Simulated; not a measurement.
# Ir2Mn8Li2, PBE +U: a self-consistent calculation at fixed positions

Program: an electronic-structure code (development build), plane waves with its own PAW datasets. The cell is a known structure type with other elements put in, at an estimated volume. It was generated, and needn't be a real material.

## Input

Lengths are in Å, energies in eV and positions fractional. Keys for the starting density, mixing and convergence are left out.

```yaml
crystal:
  lattice:
    - [0.0, 5.58478041, 0.0]
    - [5.58478041, 0.0, 0.0]
    - [2.7923902, 2.7923902, -4.80195637]
  atoms:
    - { symbol: Ir, position: [0.25, 0.25, 0.5], spin: 1.0 }
    - { symbol: Ir, position: [0.75, 0.75, 0.5], spin: -1.0 }
    - { symbol: Mn, position: [0.70742, 0.5237, 0.26888], spin: 4.5 }
    - { symbol: Mn, position: [0.5237, 0.0237, 0.26888], spin: -4.5 }
    - { symbol: Mn, position: [0.0237, 0.20742, 0.26888], spin: 4.5 }
    - { symbol: Mn, position: [0.20742, 0.70742, 0.26888], spin: -4.5 }
    - { symbol: Mn, position: [0.79258, 0.29258, 0.73112], spin: 4.5 }
    - { symbol: Mn, position: [0.9763, 0.79258, 0.73112], spin: -4.5 }
    - { symbol: Mn, position: [0.4763, 0.9763, 0.73112], spin: 4.5 }
    - { symbol: Mn, position: [0.29258, 0.4763, 0.73112], spin: -4.5 }
    - { symbol: Li, position: [0.0, 0.0, 0.0] }
    - { symbol: Li, position: [0.5, 0.5, 0.0] }
kpoints:
  mp_grid: { grid: [4, 4, 4], shift: [0.0, 0.0, 0.5] }
magnetization:
  spin_polarized: true
scf:
  occupations: { method: fermi_dirac }
hamiltonian:
  pseudopotentials: { kind: paw }
  xc: pbe
  hubbard:
    projectors: all-electron-ortho-atomic
    sites:
      - { species: Ir, l: d, u_eff: 1.01 }
      - { species: Mn, l: d, u_eff: 3.37 }
basis:
  ecutwfc: 420
```

## Result

- Free energy: -55449.7034 eV per cell, -4620.8086 eV per atom (its zero depends on the PAW datasets)
- Energy extrapolated to zero smearing: -55449.6022 eV per cell
- Valence electrons: 160
- k-points at the start of the run: 32 (the crystal's symmetry wasn't imposed)
- Spin: collinear
- Total spin moment of the cell: about 0.0 μB

Electrons near each atom are the smooth valence density's integral over a sphere (radii in Å: Ir 1.40, Mn 1.40, Li 1.40). The spheres may overlap, only waves up to 11 Å⁻¹ are summed, and the values aren't ionic charges. The spin moments are the program's own, from other spheres that don't overlap.

| Atom | Electrons | Spin moment, μB |
|---|---|---|
| Ir 1 | 16.91 | 0.00 |
| Ir 2 | 16.91 | 0.00 |
| Mn 3 | 14.78 | 3.67 |
| Mn 4 | 14.78 | -3.67 |
| Mn 5 | 14.78 | -3.67 |
| Mn 6 | 14.78 | 3.67 |
| Mn 7 | 14.78 | 3.67 |
| Mn 8 | 14.78 | -3.67 |
| Mn 9 | 14.78 | -3.67 |
| Mn 10 | 14.78 | 3.67 |
| Li 11 | 3.95 | 0.00 |
| Li 12 | 3.95 | 0.00 |

Long-wave Fourier components of the smooth valence density, as its integral over the cell times exp(-iG·r), in electrons:

| h k l | d, Å | Re | Im |
|---|---|---|---|
| 0 0 1 | 4.802 | -34.6 | 0.00 |
| 1 1 1 | 3.949 | 1.00 | 0.00 |
| 1 -1 0 | 3.949 | 1.00 | 0.00 |
| 1 1 0 | 3.050 | -13.5 | 0.00 |
| 1 -1 1 | 3.050 | -13.5 | 0.00 |
| 1 -1 -1 | 3.050 | -13.5 | 0.00 |
| 1 1 2 | 3.050 | -13.5 | 0.00 |
| 0 2 1 | 2.792 | -9.76 | 0.00 |
| 2 0 1 | 2.792 | -9.71 | 0.00 |
| 1 2 1 | 2.417 | 36.1 | 0.00 |
| 2 1 1 | 2.417 | -36.1 | 0.00 |
| 1 -2 0 | 2.417 | -36.1 | 0.00 |
| 2 -1 0 | 2.417 | 36.1 | 0.00 |
| 1 -2 -1 | 2.417 | -36.1 | 0.00 |

This state isn't known to be the ground state.
